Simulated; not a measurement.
# I6Rb2Pt, r2SCAN: a self-consistent calculation at fixed positions

Program: an electronic-structure code (development build), plane waves with its own PAW datasets. The cell is a known structure type with other elements put in, then strained and with its atoms displaced. It was generated, and needn't be a real material.

## Input

Lengths are in Å, energies in eV and positions fractional. Keys for the starting density, mixing and convergence are left out.

```yaml
crystal:
  lattice:
    - [-0.102453, 5.628644, 5.654406]
    - [5.50786, 0.06786, 5.484093]
    - [5.57464, 5.525111, 0.001079]
  atoms:
    - { symbol: I, position: [0.238788, 0.250025, 0.752081] }
    - { symbol: I, position: [0.762574, 0.766698, 0.226319] }
    - { symbol: I, position: [0.75394, 0.243092, 0.240659] }
    - { symbol: I, position: [0.241625, 0.766434, 0.751901] }
    - { symbol: I, position: [0.229189, 0.762343, 0.240437] }
    - { symbol: I, position: [0.765448, 0.243797, 0.759118] }
    - { symbol: Rb, position: [0.24896, 0.253042, 0.242721] }
    - { symbol: Rb, position: [0.752549, 0.742395, 0.747434] }
    - { symbol: Pt, position: [0.007956, 0.997309, 0.00253] }
kpoints:
  mp_grid: { grid: [3, 3, 3], shift: [0.0, 0.5, 0.5] }
magnetization:
  spin_polarized: false
scf:
  occupations: { method: fermi_dirac }
  lower_state_search: "off"
hamiltonian:
  pseudopotentials: { kind: paw }
  xc: r2scan
basis:
  ecutwfc: 500
```

## Result

- Free energy: -64268.9902 eV per cell, -7140.9989 eV per atom (its zero depends on the PAW datasets)
- Energy extrapolated to zero smearing: -64268.9825 eV per cell
- Valence electrons: 138
- k-points at the start of the run: 14
- Spin: not polarised

Electrons near each atom are the smooth valence density's integral over a sphere (radii in Å: I 1.40, Rb 1.40, Pt 1.40). The spheres may overlap, only waves up to 11 Å⁻¹ are summed, and the values aren't ionic charges.

| Atom | Electrons |
|---|---|
| I 1 | 15.11 |
| I 2 | 15.11 |
| I 3 | 15.10 |
| I 4 | 15.10 |
| I 5 | 15.16 |
| I 6 | 15.11 |
| Rb 7 | 7.45 |
| Rb 8 | 7.45 |
| Pt 9 | 17.04 |

Long-wave Fourier components of the smooth valence density, as the integral over the cell of the density times exp(-iG·r), in electrons:

| h k l | d, Å | Re | Im |
|---|---|---|---|
| 1 0 0 | 6.574 | 23.0 | -0.71 |
| 1 1 1 | 6.416 | 22.9 | -0.73 |
| 0 0 1 | 6.412 | 21.3 | -0.03 |
| 0 1 0 | 6.311 | 20.8 | 0.05 |
| 0 1 1 | 5.590 | 30.4 | -0.49 |
| 1 1 0 | 5.565 | 30.4 | 0.45 |
| 1 0 1 | 5.541 | 30.4 | 0.99 |
| 1 0 -1 | 4.005 | -0.30 | 1.53 |
| 2 1 1 | 3.988 | 0.04 | -0.95 |
| 1 -1 0 | 3.947 | -0.25 | -1.88 |
| 1 1 2 | 3.924 | -0.37 | 1.08 |
| 1 2 1 | 3.886 | -0.43 | 1.24 |
| 0 1 -1 | 3.868 | -0.30 | 2.38 |
| 2 1 0 | 3.415 | 11.5 | -0.67 |

This state isn't known to be the ground state.
